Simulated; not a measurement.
# PMn3N, PBE: a self-consistent calculation at fixed positions

Program: an electronic-structure code (development build), plane waves with its own PAW datasets. The cell is a known structure type with other elements put in, then strained and with its atoms displaced. It was generated, and needn't be a real material.

## Input

Lengths are in Å, energies in eV and positions fractional. Keys for the starting density, mixing and convergence are left out.

```yaml
crystal:
  lattice:
    - [3.888577, 0.002294, -0.004773]
    - [0.002294, 3.880725, 0.012385]
    - [-0.004773, 0.012385, 3.865179]
  atoms:
    - { symbol: P, position: [0.01511, 0.998071, 0.992706] }
    - { symbol: Mn, position: [0.008038, 0.482038, 0.471275] }
    - { symbol: Mn, position: [0.49874, 0.003947, 0.526236] }
    - { symbol: Mn, position: [0.509792, 0.506048, 0.003766] }
    - { symbol: "N", position: [0.496743, 0.490229, 0.500104] }
kpoints:
  mp_grid: { grid: [5, 5, 5], shift: [0.0, 0.5, 0.5] }
magnetization:
  spin_polarized: false
scf:
  occupations: { method: fermi_dirac }
  lower_state_search: "off"
hamiltonian:
  pseudopotentials: { kind: paw }
  xc: pbe
basis:
  ecutwfc: 420
```

## Result

- Free energy: -12836.3091 eV per cell, -2567.2618 eV per atom (its zero depends on the PAW datasets)
- Energy extrapolated to zero smearing: -12836.1792 eV per cell
- Valence electrons: 55
- k-points at the start of the run: 63
- Spin: not polarised

Electrons near each atom are the smooth valence density's integral over a sphere (radii in Å: P 1.39, Mn 1.40, N 1.02). The spheres may overlap, only waves up to 11 Å⁻¹ are summed, and the values aren't ionic charges.

| Atom | Electrons |
|---|---|
| P 1 | 4.45 |
| Mn 2 | 15.02 |
| Mn 3 | 15.04 |
| Mn 4 | 15.05 |
| N 5 | 5.21 |

Long-wave Fourier components of the smooth valence density, as its integral over the cell times exp(-iG·r), in electrons:

| h k l | d, Å | Re | Im |
|---|---|---|---|
| 1 0 0 | 3.889 | -13.1 | -0.31 |
| 0 1 0 | 3.881 | -13.0 | -1.41 |
| 0 0 1 | 3.865 | -12.7 | -0.34 |
| 1 1 0 | 2.748 | -5.44 | -1.29 |
| 0 1 1 | 2.747 | -5.63 | 5.65 |
| 1 -1 0 | 2.745 | -5.27 | 0.78 |
| 1 0 -1 | 2.745 | -5.29 | 4.23 |
| 1 0 1 | 2.738 | -5.40 | -1.99 |
| 0 1 -1 | 2.730 | -5.33 | -1.76 |
| 1 -1 -1 | 2.245 | 22.6 | -1.17 |
| 1 1 1 | 2.243 | 22.8 | -0.77 |
| 1 1 -1 | 2.237 | 23.0 | -0.68 |
| 1 -1 1 | 2.232 | 23.0 | -1.28 |
| 2 0 0 | 1.944 | 23.9 | -1.47 |

This state isn't known to be the ground state.
